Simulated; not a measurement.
# F6KVCs2, PBEsol with spin-orbit coupling: a self-consistent calculation at fixed positions

Program: an electronic-structure code (development build), plane waves with its own PAW datasets. The cell is strained, with displaced atoms. It was generated, and needn't be a real material.

## Input

Lengths are in Å, energies in eV and positions fractional. Keys for the starting density, mixing and convergence are left out.

```yaml
crystal:
  lattice:
    - [-0.009491, 4.599423, 4.59877]
    - [4.495726, -0.002667, 4.591946]
    - [4.511579, 4.608452, -0.01852]
  atoms:
    - { symbol: F, position: [0.780945, 0.198553, 0.227201] }
    - { symbol: F, position: [0.282686, 0.790135, 0.186068] }
    - { symbol: F, position: [0.206809, 0.77046, 0.809523] }
    - { symbol: F, position: [0.811029, 0.205897, 0.778559] }
    - { symbol: F, position: [0.233733, 0.223613, 0.756335] }
    - { symbol: F, position: [0.792067, 0.793906, 0.22321] }
    - { symbol: K, position: [0.510277, 0.467225, 0.50189] }
    - { symbol: V, position: [0.958504, 0.032642, 0.010588] }
    - { symbol: Cs, position: [0.262871, 0.250596, 0.248439] }
    - { symbol: Cs, position: [0.76564, 0.728464, 0.777436] }
kpoints:
  mp_grid: { grid: [4, 4, 4], shift: [0.5, 0.5, 0.5] }
magnetization:
  noncollinear: true
  spin_orbit: true
scf:
  occupations: { method: fermi_dirac }
hamiltonian:
  pseudopotentials: { kind: paw_fr }
  xc: pbesol
basis:
  ecutwfc: 420
```

## Result

- Free energy: -20394.0954 eV per cell, -2039.4095 eV per atom (its zero depends on the PAW datasets)
- Energy extrapolated to zero smearing: -20393.9102 eV per cell
- Valence electrons: 82
- k-points at the start of the run: 32
- Spin: spinor wavefunctions, with every site's spin moment under 0.01 μB

Electrons near each atom are the smooth valence density's integral over a sphere (radii in Å: F 0.96, K 1.40, V 1.40, Cs 1.40). The spheres may overlap, only waves up to 11 Å⁻¹ are summed, and the values aren't ionic charges.

| Atom | Electrons |
|---|---|
| F 1 | 6.78 |
| F 2 | 6.65 |
| F 3 | 6.66 |
| F 4 | 6.75 |
| F 5 | 6.67 |
| F 6 | 6.70 |
| K 7 | 7.90 |
| V 8 | 13.38 |
| Cs 9 | 6.68 |
| Cs 10 | 6.69 |

Long-wave Fourier components of the smooth valence density, as its integral over the cell times exp(-iG·r), in electrons:

| h k l | d, Å | Re | Im |
|---|---|---|---|
| 0 0 1 | 5.296 | 13.2 | -0.54 |
| 1 0 0 | 5.282 | 9.89 | 2.51 |
| 0 1 0 | 5.271 | 12.0 | -3.33 |
| 1 1 1 | 5.268 | 12.0 | -1.52 |
| 1 0 1 | 4.605 | 20.0 | 4.28 |
| 1 1 0 | 4.605 | 19.2 | 1.57 |
| 0 1 1 | 4.508 | 19.9 | 0.66 |
| 0 1 -1 | 3.260 | 11.4 | 5.70 |
| 2 1 1 | 3.252 | 12.0 | 8.44 |
| 1 0 -1 | 3.230 | 9.90 | -2.00 |
| 1 1 2 | 3.224 | 11.5 | 0.22 |
| 1 -1 0 | 3.219 | 10.6 | 4.91 |
| 1 2 1 | 3.212 | 11.5 | -2.06 |
| 1 1 -1 | 2.778 | 4.37 | 0.13 |

This state isn't known to be the ground state.
